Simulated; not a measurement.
# RhAs2, a composed functional: a self-consistent calculation at fixed positions

Program: an electronic-structure code (development build), plane waves with its own PAW datasets. The cell is a known structure type with other elements put in, at an estimated volume. It was generated, and needn't be a real material.

## Input

Lengths are in Å, energies in eV and positions fractional. Keys for the starting density, mixing and convergence are left out.

```yaml
crystal:
  lattice:
    - [3.415232, 0.0, 0.0]
    - [-1.707616, 2.95768, 0.0]
    - [0.0, -1.971783, 5.569952]
  atoms:
    - { symbol: Rh, position: [0.0, 0.0, 0.0] }
    - { symbol: As, position: [0.25, 0.5, 0.75] }
    - { symbol: As, position: [0.75, 0.5, 0.25] }
kpoints:
  mp_grid: { grid: [6, 6, 3], shift: [0.0, 0.0, 0.5] }
magnetization:
  spin_polarized: false
scf:
  occupations: { method: cold, width: 0.1576 }
  lower_state_search: "off"
hamiltonian:
  pseudopotentials: { kind: paw }
  xc:
    exchange: { pbe: { weight: 1.0, kappa: 0.774, mu: 0.2368 } }
    correlation: pbesol
basis:
  ecutwfc: 420
```

## Result

- Free energy: -16163.4466 eV per cell, -5387.8155 eV per atom (its zero depends on the PAW datasets)
- Energy extrapolated to zero smearing: -16163.4460 eV per cell
- Valence electrons: 47
- k-points at the start of the run: 34
- Spin: not polarised

Electrons near each atom are the smooth valence density's integral over a sphere (radii in Å: Rh 1.40, As 1.40). The spheres may overlap, only waves up to 11 Å⁻¹ are summed, and the values aren't ionic charges.

| Atom | Electrons |
|---|---|
| Rh 1 | 16.76 |
| As 2 | 14.13 |
| As 3 | 14.13 |

Long-wave Fourier components of the smooth valence density, as the integral over the cell of the density times exp(-iG·r), in electrons:

| h k l | d, Å | Re | Im |
|---|---|---|---|
| 0 0 1 | 5.570 | 14.7 | 0.00 |
| 1 0 0 | 2.912 | 10.5 | 0.00 |
| 1 -1 0 | 2.912 | 10.5 | 0.00 |
| 0 1 -1 | 2.912 | 10.5 | 0.00 |
| 0 1 0 | 2.788 | -9.03 | 0.00 |
| 1 0 -1 | 2.788 | -9.03 | 0.00 |
| 1 -1 1 | 2.788 | -9.03 | 0.00 |
| 0 0 2 | 2.785 | -8.93 | 0.00 |
| 0 1 -2 | 2.414 | 25.6 | 0.00 |
| 1 0 1 | 2.414 | 25.6 | 0.00 |
| 1 -1 -1 | 2.414 | 25.6 | 0.00 |
| 0 1 1 | 2.215 | 7.74 | 0.00 |
| 1 0 -2 | 2.215 | 7.73 | 0.00 |
| 1 -1 2 | 2.215 | 7.73 | 0.00 |

This state isn't known to be the ground state.
